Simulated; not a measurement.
# Eu2Ga4Ni4, PBE: a self-consistent calculation at fixed positions

Program: an electronic-structure code (development build), plane waves with its own PAW datasets. The cell is a crystal's, with a point defect. It was generated, and needn't be a real material.

## Input

Lengths are in Å, energies in eV and positions fractional. Keys for the starting density, mixing and convergence are left out.

```yaml
crystal:
  lattice:
    - [-3.799281, 3.884731, 3.773012]
    - [3.743185, -3.781653, 3.613837]
    - [3.730175, 3.712547, -3.669933]
  atoms:
    - { symbol: Eu, position: [0.978742, 0.482892, 0.48874] }
    - { symbol: Eu, position: [0.467764, 0.458117, 0.971429] }
    - { symbol: Ga, position: [0.590072, 0.573219, 0.578014] }
    - { symbol: Ga, position: [0.423181, 0.977785, 0.983351] }
    - { symbol: Ga, position: [0.007799, 0.001651, 0.406252] }
    - { symbol: Ga, position: [0.988316, 0.414252, 0.988958] }
    - { symbol: Ni, position: [0.234674, 0.242047, 0.230163] }
    - { symbol: Ni, position: [0.750787, 0.971894, 0.998697] }
    - { symbol: Ni, position: [0.997675, 0.997193, 0.747839] }
    - { symbol: Ni, position: [0.992236, 0.744375, 0.985417] }
kpoints:
  mp_grid: { grid: [4, 4, 4], shift: [0.5, 0.0, 0.5] }
magnetization:
  spin_polarized: false
scf:
  occupations: { method: fermi_dirac }
  lower_state_search: "off"
hamiltonian:
  pseudopotentials: { kind: paw }
  xc: pbe
basis:
  ecutwfc: 420
```

## Result

- Free energy: -56013.3476 eV per cell, -5601.3348 eV per atom (its zero depends on the PAW datasets)
- Energy extrapolated to zero smearing: -56012.4382 eV per cell
- Valence electrons: 158
- k-points at the start of the run: 32
- Spin: not polarised

Electrons near each atom are the smooth valence density's integral over a sphere (radii in Å: Eu 1.40, Ga 1.40, Ni 1.38). The spheres may overlap, only waves up to 11 Å⁻¹ are summed, and the values aren't ionic charges.

| Atom | Electrons |
|---|---|
| Eu 1 | 14.76 |
| Eu 2 | 14.74 |
| Ga 3 | 12.12 |
| Ga 4 | 12.09 |
| Ga 5 | 12.14 |
| Ga 6 | 12.19 |
| Ni 7 | 17.67 |
| Ni 8 | 17.80 |
| Ni 9 | 17.69 |
| Ni 10 | 17.80 |

Long-wave Fourier components of the smooth valence density, as its integral over the cell times exp(-iG·r), in electrons:

| h k l | d, Å | Re | Im |
|---|---|---|---|
| 1 -1 0 | 5.375 | 37.7 | -1.10 |
| 1 0 0 | 5.368 | 37.5 | 1.26 |
| 1 0 -1 | 5.291 | 8.62 | -0.60 |
| 0 0 1 | 5.279 | 37.3 | 4.23 |
| 0 1 -1 | 5.223 | 36.5 | 2.86 |
| 0 1 0 | 5.214 | 8.65 | -1.15 |
| 1 -1 1 | 3.797 | -6.23 | 2.47 |
| 1 -1 -1 | 3.736 | -11.2 | 1.41 |
| 1 1 -1 | 3.692 | -13.9 | 5.98 |
| 2 -1 0 | 3.133 | -16.9 | -12.7 |
| 2 -1 -1 | 3.101 | 0.08 | -9.27 |
| 2 0 -1 | 3.087 | 1.55 | -8.03 |
| 1 0 1 | 3.079 | -20.8 | 4.43 |
| 1 -2 1 | 3.060 | -16.6 | 12.7 |

This state isn't known to be the ground state.
